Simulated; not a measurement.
# Br4Rb2I2Pd, PBE: a self-consistent calculation at fixed positions

Program: an electronic-structure code (development build), plane waves with its own PAW datasets. The cell matches entry 1535202 of the Crystallography Open Database, at 1.038 times its volume per atom.

## Input

Lengths are in Å, energies in eV and positions fractional. Keys for the starting density, mixing and convergence are left out.

```yaml
crystal:
  lattice:
    - [-4.257037, 4.257037, 4.567334]
    - [4.257037, -4.257037, 4.567334]
    - [4.257037, 4.257037, -4.567334]
  atoms:
    - { symbol: Br, position: [0.2043, 0.2043, 0.4086] }
    - { symbol: Br, position: [0.2043, 0.7957, 0.0] }
    - { symbol: Br, position: [0.7957, 0.7957, 0.5914] }
    - { symbol: Br, position: [0.7957, 0.2043, 0.0] }
    - { symbol: Rb, position: [0.25, 0.75, 0.5] }
    - { symbol: Rb, position: [0.75, 0.25, 0.5] }
    - { symbol: I, position: [0.3473, 0.3473, 0.0] }
    - { symbol: I, position: [0.6527, 0.6527, 0.0] }
    - { symbol: Pd, position: [0.0, 0.0, 0.0] }
kpoints:
  mp_grid: { grid: [3, 3, 3], shift: [0.5, 0.5, 0.5] }
magnetization:
  spin_polarized: false
scf:
  occupations: { method: fermi_dirac }
  lower_state_search: "off"
hamiltonian:
  pseudopotentials: { kind: paw }
  xc: pbe
basis:
  ecutwfc: 420
```

## Result

- Free energy: -39674.3325 eV per cell, -4408.2592 eV per atom (its zero depends on the PAW datasets)
- Energy extrapolated to zero smearing: -39674.3291 eV per cell
- Valence electrons: 98
- k-points at the start of the run: 6
- Spin: not polarised

Electrons near each atom are the smooth valence density's integral over a sphere (radii in Å: Br 1.40, Rb 1.40, I 1.40, Pd 1.40). The spheres may overlap, only waves up to 11 Å⁻¹ are summed, and the values aren't ionic charges.

| Atom | Electrons |
|---|---|
| Br 1 | 6.08 |
| Br 2 | 6.08 |
| Br 3 | 6.08 |
| Br 4 | 6.08 |
| Rb 5 | 7.42 |
| Rb 6 | 7.42 |
| I 7 | 15.02 |
| I 8 | 15.02 |
| Pd 9 | 17.30 |

Long-wave Fourier components of the smooth valence density, as its integral over the cell times exp(-iG·r), in electrons:

| h k l | d, Å | Re | Im |
|---|---|---|---|
| 0 1 0 | 6.228 | 5.59 | 0.00 |
| 0 1 -1 | 6.228 | 5.59 | 0.00 |
| 1 0 0 | 6.228 | 5.59 | 0.00 |
| 1 0 -1 | 6.228 | 5.59 | 0.00 |
| 1 -1 0 | 6.020 | 33.0 | 0.00 |
| 0 0 1 | 6.020 | 33.0 | 0.00 |
| 1 1 -1 | 4.567 | 12.5 | 0.00 |
| 1 -1 1 | 4.257 | 35.9 | 0.00 |
| 1 -1 -1 | 4.257 | 35.9 | 0.00 |
| 0 2 -1 | 3.639 | 16.6 | 0.00 |
| 1 1 0 | 3.639 | 16.6 | 0.00 |
| 1 1 -2 | 3.639 | 16.6 | 0.00 |
| 2 0 -1 | 3.639 | 16.6 | 0.00 |
| 0 1 1 | 3.514 | -3.73 | 0.00 |

This state isn't known to be the ground state.
